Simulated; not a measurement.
# Tm2Si4Ru4, PBE: a self-consistent calculation at fixed positions

Program: an electronic-structure code (development build), plane waves with its own PAW datasets. The cell is strained, with displaced atoms. It was generated, and needn't be a real material.

## Input

Lengths are in Å, energies in eV and positions fractional. Keys for the starting density, mixing and convergence are left out.

```yaml
crystal:
  lattice:
    - [-2.137788, 6.384181, 4.865521]
    - [4.281612, -0.010639, 0.016604]
    - [2.11651, 2.13415, -4.882822]
  atoms:
    - { symbol: Tm, position: [0.984226, 0.035829, 0.989457] }
    - { symbol: Tm, position: [0.514812, 0.031352, 0.494694] }
    - { symbol: Si, position: [0.190983, 0.393807, 0.420144] }
    - { symbol: Si, position: [0.687776, 0.361323, 0.902874] }
    - { symbol: Si, position: [0.304299, 0.590641, 0.105667] }
    - { symbol: Si, position: [0.838907, 0.644326, 0.564348] }
    - { symbol: Ru, position: [0.373269, 0.249309, 0.884701] }
    - { symbol: Ru, position: [0.882002, 0.258971, 0.339005] }
    - { symbol: Ru, position: [0.126972, 0.752, 0.615764] }
    - { symbol: Ru, position: [0.614055, 0.798406, 0.120406] }
kpoints:
  mp_grid: { grid: [3, 5, 4], shift: [0.5, 0.5, 0.5] }
magnetization:
  spin_polarized: false
scf:
  occupations: { method: fermi_dirac }
  lower_state_search: "off"
hamiltonian:
  pseudopotentials: { kind: paw }
  xc: pbe
basis:
  ecutwfc: 420
```

## Result

- Free energy: -51886.1776 eV per cell, -5188.6178 eV per atom (its zero depends on the PAW datasets)
- Energy extrapolated to zero smearing: -51885.6984 eV per cell
- Valence electrons: 126
- k-points at the start of the run: 30
- Spin: not polarised

Electrons near each atom are the smooth valence density's integral over a sphere (radii in Å: Tm 1.40, Si 1.40, Ru 1.40). The spheres may overlap, only waves up to 11 Å⁻¹ are summed, and the values aren't ionic charges.

| Atom | Electrons |
|---|---|
| Tm 1 | 20.83 |
| Tm 2 | 20.80 |
| Si 3 | 3.91 |
| Si 4 | 3.74 |
| Si 5 | 3.78 |
| Si 6 | 3.79 |
| Ru 7 | 15.09 |
| Ru 8 | 15.25 |
| Ru 9 | 15.24 |
| Ru 10 | 15.22 |

Long-wave Fourier components of the smooth valence density, as the integral over the cell of the density times exp(-iG·r), in electrons:

| h k l | d, Å | Re | Im |
|---|---|---|---|
| 1 0 0 | 7.797 | 0.33 | 2.30 |
| 0 0 1 | 5.185 | 2.14 | -2.50 |
| 1 0 -1 | 4.887 | -12.0 | 1.24 |
| 0 1 0 | 3.933 | 32.7 | -8.21 |
| 1 -1 -1 | 3.911 | 24.3 | 5.83 |
| 1 0 1 | 3.910 | 29.2 | 2.19 |
| 2 0 0 | 3.899 | 32.3 | 0.55 |
| 1 -1 0 | 3.768 | -4.55 | 6.42 |
| 0 1 1 | 3.744 | 0.99 | -4.94 |
| 2 0 -1 | 3.548 | -1.43 | 9.98 |
| 1 1 0 | 3.301 | -1.86 | 4.68 |
| 2 -1 -1 | 3.291 | -0.04 | 1.18 |
| 2 -1 0 | 3.027 | -3.34 | 2.34 |
| 1 1 1 | 3.012 | -3.17 | -4.12 |

This state isn't known to be the ground state. Spin polarisation was switched off, and a magnetic state may lie much lower.
